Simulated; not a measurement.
# Ce2Ni4, PBE: a self-consistent calculation at fixed positions

Program: an electronic-structure code (development build), plane waves with its own PAW datasets. The cell is a known structure type with other elements put in, then strained and with its atoms displaced. It was generated, and needn't be a real material.

## Input

Lengths are in Å, energies in eV and positions fractional. Keys for the starting density, mixing and convergence are left out.

```yaml
crystal:
  lattice:
    - [-0.023582, 3.802922, 3.757133]
    - [3.808541, -0.089406, 3.822957]
    - [3.67992, 3.740125, 0.039215]
  atoms:
    - { symbol: Ce, position: [0.012637, 0.038453, 0.029233] }
    - { symbol: Ce, position: [0.302995, 0.293377, 0.227475] }
    - { symbol: Ni, position: [0.659202, 0.588623, 0.646809] }
    - { symbol: Ni, position: [0.116187, 0.620966, 0.582748] }
    - { symbol: Ni, position: [0.675044, 0.579637, 0.184624] }
    - { symbol: Ni, position: [0.651875, 0.123057, 0.628618] }
kpoints:
  mp_grid: { grid: [4, 4, 4], shift: [0.5, 0.5, 0.0] }
magnetization:
  spin_polarized: false
scf:
  occupations: { method: fermi_dirac }
  lower_state_search: "off"
hamiltonian:
  pseudopotentials: { kind: paw }
  xc: pbe
basis:
  ecutwfc: 420
```

## Result

- Free energy: -36511.2596 eV per cell, -6085.2099 eV per atom (its zero depends on the PAW datasets)
- Energy extrapolated to zero smearing: -36511.0499 eV per cell
- Valence electrons: 96
- k-points at the start of the run: 32
- Spin: not polarised

Electrons near each atom are the smooth valence density's integral over a sphere (radii in Å: Ce 1.40, Ni 1.38). The spheres may overlap, only waves up to 11 Å⁻¹ are summed, and the values aren't ionic charges.

| Atom | Electrons |
|---|---|
| Ce 1 | 9.46 |
| Ce 2 | 9.47 |
| Ni 3 | 17.58 |
| Ni 4 | 17.59 |
| Ni 5 | 17.56 |
| Ni 6 | 17.52 |

Long-wave Fourier components of the smooth valence density, as its integral over the cell times exp(-iG·r), in electrons:

| h k l | d, Å | Re | Im |
|---|---|---|---|
| 0 1 0 | 4.475 | -22.1 | 6.63 |
| 1 0 0 | 4.371 | -8.00 | 21.9 |
| 1 1 1 | 4.337 | -11.9 | -16.3 |
| 0 0 1 | 4.276 | -19.3 | 8.60 |
| 1 0 1 | 3.814 | -3.35 | -3.44 |
| 1 1 0 | 3.769 | 1.71 | 1.41 |
| 0 1 1 | 3.753 | 6.64 | -1.16 |
| 1 -1 0 | 2.730 | 4.16 | -10.5 |
| 1 2 1 | 2.697 | 4.70 | -1.08 |
| 0 1 -1 | 2.689 | 8.54 | -8.51 |
| 2 1 1 | 2.673 | 3.34 | -18.2 |
| 1 0 -1 | 2.623 | 6.68 | -2.12 |
| 1 1 2 | 2.623 | 7.46 | 13.6 |
| 1 -1 1 | 2.330 | 15.0 | -18.0 |

This state isn't known to be the ground state.
